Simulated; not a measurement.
# Gd2I2O2, HSE06: a self-consistent calculation at fixed positions

Program: an electronic-structure code (development build), plane waves with its own PAW datasets. The cell is a known structure type with other elements put in, at an estimated volume. It was generated, and needn't be a real material.

## Input

Lengths are in Å, energies in eV and positions fractional. Keys for the starting density, mixing and convergence are left out.

```yaml
crystal:
  lattice:
    - [3.917466, 0.0, 0.0]
    - [0.0, 3.917466, 0.0]
    - [0.0, 0.0, 9.329426]
  atoms:
    - { symbol: Gd, position: [0.75, 0.75, 0.38386], spin: 7.0 }
    - { symbol: Gd, position: [0.25, 0.25, 0.61614], spin: -7.0 }
    - { symbol: I, position: [0.25, 0.25, 0.17918] }
    - { symbol: I, position: [0.75, 0.75, 0.82082] }
    - { symbol: O, position: [0.75, 0.25, 0.5] }
    - { symbol: O, position: [0.25, 0.75, 0.5] }
kpoints:
  mp_grid: { grid: [3, 3, 1], shift: [0, 0, 0] }
magnetization:
  spin_polarized: true
scf:
  occupations: { method: fermi_dirac }
hamiltonian:
  pseudopotentials: { kind: paw }
  xc: hse06
basis:
  ecutwfc: 420
```

## Result

The hybrid ran on the mesh above. Its free energy and density were then corrected to a 5×5×2 mesh, by adding the change that a PBE run showed between the two meshes.

- Free energy: -34851.2308 eV per cell, -5808.5385 eV per atom (its zero depends on the PAW datasets)
- Valence electrons: 82
- k-points at the start of the run: 3
- Spin: collinear
- Total spin moment of the cell: about 0.0 μB

Electrons near each atom are the smooth valence density's integral over a sphere (radii in Å: Gd 1.40, I 1.40, O 0.95). The spheres may overlap, only waves up to 11 Å⁻¹ are summed, and the values aren't ionic charges. The spin moments are the program's own, from other spheres that don't overlap.

| Atom | Electrons | Spin moment, μB |
|---|---|---|
| Gd 1 | 15.80 | 6.85 |
| Gd 2 | 15.80 | -6.85 |
| I 3 | 15.16 | -0.01 |
| I 4 | 15.16 | 0.01 |
| O 5 | 5.83 | 0.00 |
| O 6 | 5.83 | 0.00 |

Long-wave Fourier components of the smooth valence density, as its integral over the cell times exp(-iG·r), in electrons:

| h k l | d, Å | Re | Im |
|---|---|---|---|
| 0 0 1 | 9.329 | -22.8 | 0.00 |
| 0 0 2 | 4.665 | -2.90 | 0.00 |
| 0 1 1 | 3.612 | -5.30 | 0.00 |
| 0 1 -1 | 3.612 | 5.30 | 0.00 |
| 1 0 1 | 3.612 | -5.30 | 0.00 |
| 1 0 -1 | 3.612 | 5.30 | 0.00 |
| 0 0 3 | 3.110 | -17.2 | 0.00 |
| 0 1 2 | 3.000 | -36.4 | 0.00 |
| 0 1 -2 | 3.000 | 36.4 | 0.00 |
| 1 0 2 | 3.000 | -36.4 | 0.00 |
| 1 0 -2 | 3.000 | 36.4 | 0.00 |
| 1 1 0 | 2.770 | -29.4 | 0.00 |
| 1 -1 0 | 2.770 | 29.4 | 0.00 |
| 1 1 1 | 2.655 | -2.29 | 0.00 |

This state isn't known to be the ground state.
